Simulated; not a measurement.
# GdB2Ru3, r2SCAN: a self-consistent calculation at fixed positions

Program: an electronic-structure code (development build), plane waves with its own PAW datasets. The cell is strained, with displaced atoms. It was generated, and needn't be a real material.

## Input

Lengths are in Å, energies in eV and positions fractional. Keys for the starting density, mixing and convergence are left out.

```yaml
crystal:
  lattice:
    - [5.537156, 0.126428, -0.06612]
    - [-2.659088, 4.592932, 0.030498]
    - [-0.0364, -0.001629, 3.042105]
  atoms:
    - { symbol: Gd, position: [0.993077, 0.0069, 0.012289] }
    - { symbol: B, position: [0.341899, 0.668582, 0.970812] }
    - { symbol: B, position: [0.66429, 0.315703, 0.972508] }
    - { symbol: Ru, position: [0.500758, 0.008267, 0.507902] }
    - { symbol: Ru, position: [0.516176, 0.551054, 0.439709] }
    - { symbol: Ru, position: [0.004792, 0.508338, 0.491503] }
kpoints:
  mp_grid: { grid: [4, 4, 6], shift: [0.5, 0.5, 0.5] }
magnetization:
  spin_polarized: false
scf:
  occupations: { method: fermi_dirac }
  lower_state_search: standard
hamiltonian:
  pseudopotentials: { kind: paw }
  xc: r2scan
basis:
  ecutwfc: 500
```

## Result

- Free energy: -27325.5038 eV per cell, -4554.2506 eV per atom (its zero depends on the PAW datasets)
- Energy extrapolated to zero smearing: -27325.3884 eV per cell
- Valence electrons: 72
- k-points at the start of the run: 48
- Spin: not polarised

Electrons near each atom are the smooth valence density's integral over a sphere (radii in Å: Gd 1.40, B 1.15, Ru 1.40). The spheres may overlap, only waves up to 11 Å⁻¹ are summed, and the values aren't ionic charges.

| Atom | Electrons |
|---|---|
| Gd 1 | 15.98 |
| B 2 | 3.37 |
| B 3 | 3.12 |
| Ru 4 | 15.71 |
| Ru 5 | 15.66 |
| Ru 6 | 15.47 |

Long-wave Fourier components of the smooth valence density, as its integral over the cell times exp(-iG·r), in electrons:

| h k l | d, Å | Re | Im |
|---|---|---|---|
| 1 0 0 | 4.854 | -1.13 | 1.65 |
| 1 -1 0 | 4.661 | -1.48 | 3.29 |
| 0 1 0 | 4.652 | -0.16 | 3.36 |
| 0 0 1 | 3.042 | -15.2 | -3.97 |
| 2 -1 0 | 2.766 | 3.01 | 0.38 |
| 1 1 0 | 2.760 | 2.32 | -2.27 |
| 1 -2 0 | 2.653 | 4.01 | -3.75 |
| 1 0 -1 | 2.602 | 15.4 | -1.47 |
| 1 -1 -1 | 2.571 | 16.2 | 3.66 |
| 1 0 1 | 2.553 | 15.8 | 1.10 |
| 0 1 -1 | 2.546 | 14.2 | -5.68 |
| 0 1 1 | 2.545 | 16.2 | 0.04 |
| 1 -1 1 | 2.524 | 17.3 | -4.04 |
| 2 0 0 | 2.427 | 30.5 | -1.25 |

This state isn't known to be the ground state.
